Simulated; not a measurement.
# Rh3Cr3As3, r2SCAN: a self-consistent calculation at fixed positions

Program: an electronic-structure code (development build), plane waves with its own PAW datasets. The cell is a slab in vacuum. It was generated, and needn't be a real material.

## Input

Lengths are in Å, energies in eV and positions fractional. Keys for the starting density, mixing and convergence are left out.

```yaml
crystal:
  lattice:
    - [6.371971, 0.0, 0.0]
    - [-3.208427, 6.845768, 0.0]
    - [0.0, 0.0, 19.95161825]
  atoms:
    - { symbol: Rh, position: [0.25916, 0.999787, 0.42603061] }
    - { symbol: Rh, position: [0.085677, 0.456036, 0.52882161] }
    - { symbol: Rh, position: [0.785255, 0.813745, 0.45333448] }
    - { symbol: Cr, position: [0.659441, 0.159632, 0.49311761] }
    - { symbol: Cr, position: [0.139428, 0.865927, 0.55611085] }
    - { symbol: Cr, position: [0.652121, 0.759185, 0.5739694] }
    - { symbol: As, position: [0.07179, 0.170487, 0.48637502] }
    - { symbol: As, position: [0.729738, 0.521415, 0.51728511] }
    - { symbol: As, position: [0.440308, 0.767008, 0.47477228] }
kpoints:
  mp_grid: { grid: [3, 3, 1], shift: [0.5, 0.5, 0.0] }
magnetization:
  spin_polarized: false
scf:
  occupations: { method: fermi_dirac }
  lower_state_search: "off"
hamiltonian:
  pseudopotentials: { kind: paw }
  xc: r2scan
efield:
  axis: 3
  dipole_correction: true
basis:
  ecutwfc: 500
```

## Result

- Free energy: -43973.6041 eV per cell, -4885.9560 eV per atom (its zero depends on the PAW datasets)
- Energy extrapolated to zero smearing: -43973.3264 eV per cell
- Valence electrons: 138
- k-points at the start of the run: 5
- Spin: not polarised

Electrons near each atom are the smooth valence density's integral over a sphere (radii in Å: Rh 1.40, Cr 1.40, As 1.40). The spheres may overlap, only waves up to 11 Å⁻¹ are summed, and the values aren't ionic charges.

| Atom | Electrons |
|---|---|
| Rh 1 | 16.12 |
| Rh 2 | 16.19 |
| Rh 3 | 16.55 |
| Cr 4 | 12.94 |
| Cr 5 | 12.78 |
| Cr 6 | 13.16 |
| As 7 | 14.24 |
| As 8 | 14.20 |
| As 9 | 14.53 |

Long-wave Fourier components of the smooth valence density, as its integral over the cell times exp(-iG·r), in electrons:

| h k l | d, Å | Re | Im |
|---|---|---|---|
| 0 0 1 | 19.952 | -131 | -1.01 |
| 0 0 2 | 9.976 | 112 | 1.85 |
| 0 1 0 | 6.846 | 16.9 | 24.7 |
| 0 0 3 | 6.651 | -85.1 | -2.41 |
| 0 1 1 | 6.475 | -18.1 | -32.5 |
| 0 1 -1 | 6.475 | -11.1 | -11.5 |
| 1 -1 0 | 5.784 | 7.03 | 0.79 |
| 1 0 0 | 5.770 | 7.36 | 5.56 |
| 0 1 2 | 5.644 | 14.1 | 33.5 |
| 0 1 -2 | 5.644 | 2.57 | -4.62 |
| 1 -1 1 | 5.556 | -8.81 | -2.93 |
| 1 -1 -1 | 5.556 | -2.76 | -0.82 |
| 1 0 1 | 5.543 | -11.8 | -3.73 |
| 1 0 -1 | 5.543 | -2.87 | -8.45 |

This state isn't known to be the ground state.
